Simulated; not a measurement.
# Os2, a composed functional: a self-consistent calculation at fixed positions

Program: an electronic-structure code (development build), plane waves with its own PAW datasets. The cell is a known structure type with other elements put in, at an estimated volume. It was generated, and needn't be a real material.

## Input

Lengths are in Å, energies in eV and positions fractional. Keys for the starting density, mixing and convergence are left out.

```yaml
crystal:
  lattice:
    - [1.374164, 2.380119, 0.0]
    - [-1.374164, 2.380119, 0.0]
    - [0.0, 0.0, 4.37069]
  atoms:
    - { symbol: Os, position: [0.3333, 0.3334, 0.25] }
    - { symbol: Os, position: [0.6666, 0.6667, 0.75] }
kpoints:
  mp_grid: { grid: [7, 7, 4], shift: [0.0, 0.0, 0.5] }
magnetization:
  spin_polarized: false
scf:
  occupations: { method: fermi_dirac, width: 0.0395 }
  lower_state_search: "off"
hamiltonian:
  pseudopotentials: { kind: paw }
  xc: { exchange: { slater: 0.11, b88: 0.89 }, correlation: pbe }
basis:
  ecutwfc: 420
```

## Result

- Free energy: -22759.9200 eV per cell, -11379.9600 eV per atom (its zero depends on the PAW datasets)
- Energy extrapolated to zero smearing: -22759.9103 eV per cell
- Valence electrons: 32
- k-points at the start of the run: 32
- Spin: not polarised

Electrons near each atom are the smooth valence density's integral over a sphere (radii in Å: Os 1.40). The spheres may overlap, only waves up to 11 Å⁻¹ are summed, and the values aren't ionic charges.

| Atom | Electrons |
|---|---|
| Os 1 | 15.13 |
| Os 2 | 15.13 |

Long-wave Fourier components of the smooth valence density, as its integral over the cell times exp(-iG·r), in electrons:

| h k l | d, Å | Re | Im |
|---|---|---|---|
| 0 1 0 | 2.380 | -6.76 | 0.00 |
| 1 0 0 | 2.380 | -6.76 | 0.00 |
| 1 1 0 | 2.380 | -6.75 | 0.00 |
| 0 0 2 | 2.185 | -11.8 | 0.00 |
| 0 1 1 | 2.090 | -9.49 | 0.00 |
| 0 1 -1 | 2.090 | 9.49 | 0.00 |
| 1 0 1 | 2.090 | -9.49 | 0.00 |
| 1 0 -1 | 2.090 | 9.49 | 0.00 |
| 1 1 1 | 2.090 | 9.49 | 0.00 |
| 1 1 -1 | 2.090 | -9.49 | 0.00 |
| 0 1 2 | 1.610 | 3.13 | 0.00 |
| 0 1 -2 | 1.610 | 3.13 | 0.00 |
| 1 0 2 | 1.610 | 3.13 | 0.00 |
| 1 0 -2 | 1.610 | 3.13 | 0.00 |

This state isn't known to be the ground state.
